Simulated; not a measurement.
# Ba3O6Zn3, revPBE: a self-consistent calculation at fixed positions

Program: an electronic-structure code (development build), plane waves with its own PAW datasets. The cell is strained, with displaced atoms. It was generated, and needn't be a real material.

## Input

Lengths are in Å, energies in eV and positions fractional. Keys for the starting density, mixing and convergence are left out.

```yaml
crystal:
  lattice:
    - [5.850257, -0.023279, -0.021936]
    - [-2.945288, 5.073856, 0.002657]
    - [-0.025096, -0.01098, 6.654363]
  atoms:
    - { symbol: Ba, position: [0.364824, 0.007368, 0.34233] }
    - { symbol: Ba, position: [0.004747, 0.335419, 0.652371] }
    - { symbol: Ba, position: [0.662642, 0.646341, 0.009435] }
    - { symbol: O, position: [0.698223, 0.128094, 0.047251] }
    - { symbol: O, position: [0.862463, 0.565538, 0.372987] }
    - { symbol: O, position: [0.393453, 0.29067, 0.715077] }
    - { symbol: O, position: [0.113588, 0.687629, 0.955391] }
    - { symbol: O, position: [0.600175, 0.907339, 0.637487] }
    - { symbol: O, position: [0.31785, 0.433958, 0.288679] }
    - { symbol: Zn, position: [0.408252, 0.000213, 0.823188] }
    - { symbol: Zn, position: [0.00846, 0.425486, 0.174478] }
    - { symbol: Zn, position: [0.618769, 0.610363, 0.49507] }
kpoints:
  mp_grid: { grid: [4, 4, 3], shift: [0.0, 0.0, 0.5] }
magnetization:
  spin_polarized: true
scf:
  occupations: { method: fermi_dirac }
hamiltonian:
  pseudopotentials: { kind: paw }
  xc: revpbe
basis:
  ecutwfc: 420
```

## Result

- Free energy: -31258.4561 eV per cell, -2604.8713 eV per atom (its zero depends on the PAW datasets)
- Energy extrapolated to zero smearing: -31258.4561 eV per cell
- Valence electrons: 102
- k-points at the start of the run: 26
- Spin: collinear, with every site's spin moment under 0.01 μB

Electrons near each atom are the smooth valence density's integral over a sphere (radii in Å: Ba 1.40, O 0.95, Zn 1.40). The spheres may overlap, only waves up to 11 Å⁻¹ are summed, and the values aren't ionic charges.

| Atom | Electrons |
|---|---|
| Ba 1 | 7.43 |
| Ba 2 | 7.50 |
| Ba 3 | 7.45 |
| O 4 | 5.65 |
| O 5 | 5.75 |
| O 6 | 5.67 |
| O 7 | 5.67 |
| O 8 | 5.69 |
| O 9 | 5.67 |
| Zn 10 | 11.98 |
| Zn 11 | 12.00 |
| Zn 12 | 11.95 |

Long-wave Fourier components of the smooth valence density, as the integral over the cell of the density times exp(-iG·r), in electrons:

| h k l | d, Å | Re | Im |
|---|---|---|---|
| 0 0 1 | 6.654 | -1.32 | -0.63 |
| 1 -1 0 | 5.083 | -13.2 | -0.94 |
| 0 1 0 | 5.062 | -12.9 | -0.07 |
| 1 0 0 | 5.048 | -12.3 | 1.91 |
| 1 -1 -1 | 4.049 | -19.0 | -0.90 |
| 1 0 -1 | 4.037 | 5.00 | 10.4 |
| 0 1 -1 | 4.035 | 6.74 | -20.2 |
| 1 -1 1 | 4.030 | -15.0 | -0.21 |
| 0 1 1 | 4.022 | 6.63 | 16.8 |
| 1 0 1 | 4.006 | 10.9 | -17.7 |
| 0 0 2 | 3.327 | -2.03 | -0.11 |
| 1 -2 0 | 2.933 | -21.6 | -9.88 |
| 2 -1 0 | 2.925 | -19.8 | 11.3 |
| 1 1 0 | 2.913 | -25.5 | -9.13 |

This state isn't known to be the ground state.
